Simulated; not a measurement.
# NaB, r2SCAN: a self-consistent calculation at fixed positions

Program: an electronic-structure code (development build), plane waves with its own PAW datasets. The cell is a known structure type with other elements put in, then strained and with its atoms displaced. It was generated, and needn't be a real material.

## Input

Lengths are in Å, energies in eV and positions fractional. Keys for the starting density, mixing and convergence are left out.

```yaml
crystal:
  lattice:
    - [-0.00329, 2.341906, 2.3908]
    - [2.460923, -0.067329, 2.454839]
    - [2.450526, 2.395547, -0.056932]
  atoms:
    - { symbol: Na, position: [0.038376, 0.02882, 0.935971] }
    - { symbol: B, position: [0.294601, 0.257838, 0.233114] }
kpoints:
  mp_grid: { grid: [6, 6, 6], shift: [0.5, 0.0, 0.5] }
magnetization:
  spin_polarized: false
scf:
  occupations: { method: fermi_dirac }
  lower_state_search: "off"
hamiltonian:
  pseudopotentials: { kind: paw }
  xc: r2scan
basis:
  ecutwfc: 500
```

## Result

- Free energy: -1639.1911 eV per cell, -819.5955 eV per atom (its zero depends on the PAW datasets)
- Energy extrapolated to zero smearing: -1639.1762 eV per cell
- Valence electrons: 12
- k-points at the start of the run: 108
- Spin: not polarised

Electrons near each atom are the smooth valence density's integral over a sphere (radii in Å: Na 1.40, B 1.15). The spheres may overlap, only waves up to 11 Å⁻¹ are summed, and the values aren't ionic charges.

| Atom | Electrons |
|---|---|
| Na 1 | 9.02 |
| B 2 | 2.32 |

Long-wave Fourier components of the smooth valence density, as its integral over the cell times exp(-iG·r), in electrons:

| h k l | d, Å | Re | Im |
|---|---|---|---|
| 0 1 0 | 2.868 | 6.31 | -2.34 |
| 0 0 1 | 2.852 | 6.06 | 1.35 |
| 1 0 0 | 2.768 | 5.87 | -2.58 |
| 1 1 1 | 2.763 | 6.59 | 0.94 |
| 0 1 1 | 2.457 | 5.10 | 1.27 |
| 1 1 0 | 2.449 | 4.75 | -2.21 |
| 1 0 1 | 2.400 | 5.17 | 1.08 |
| 0 1 -1 | 1.758 | 4.21 | -2.67 |
| 1 2 1 | 1.737 | 4.82 | -0.98 |
| 1 0 -1 | 1.732 | 3.97 | -2.92 |
| 1 -1 0 | 1.722 | 4.86 | -0.33 |
| 1 1 2 | 1.712 | 4.51 | 1.73 |
| 2 1 1 | 1.673 | 4.54 | -1.25 |
| 1 2 0 | 1.497 | 3.31 | -2.22 |

This state isn't known to be the ground state.
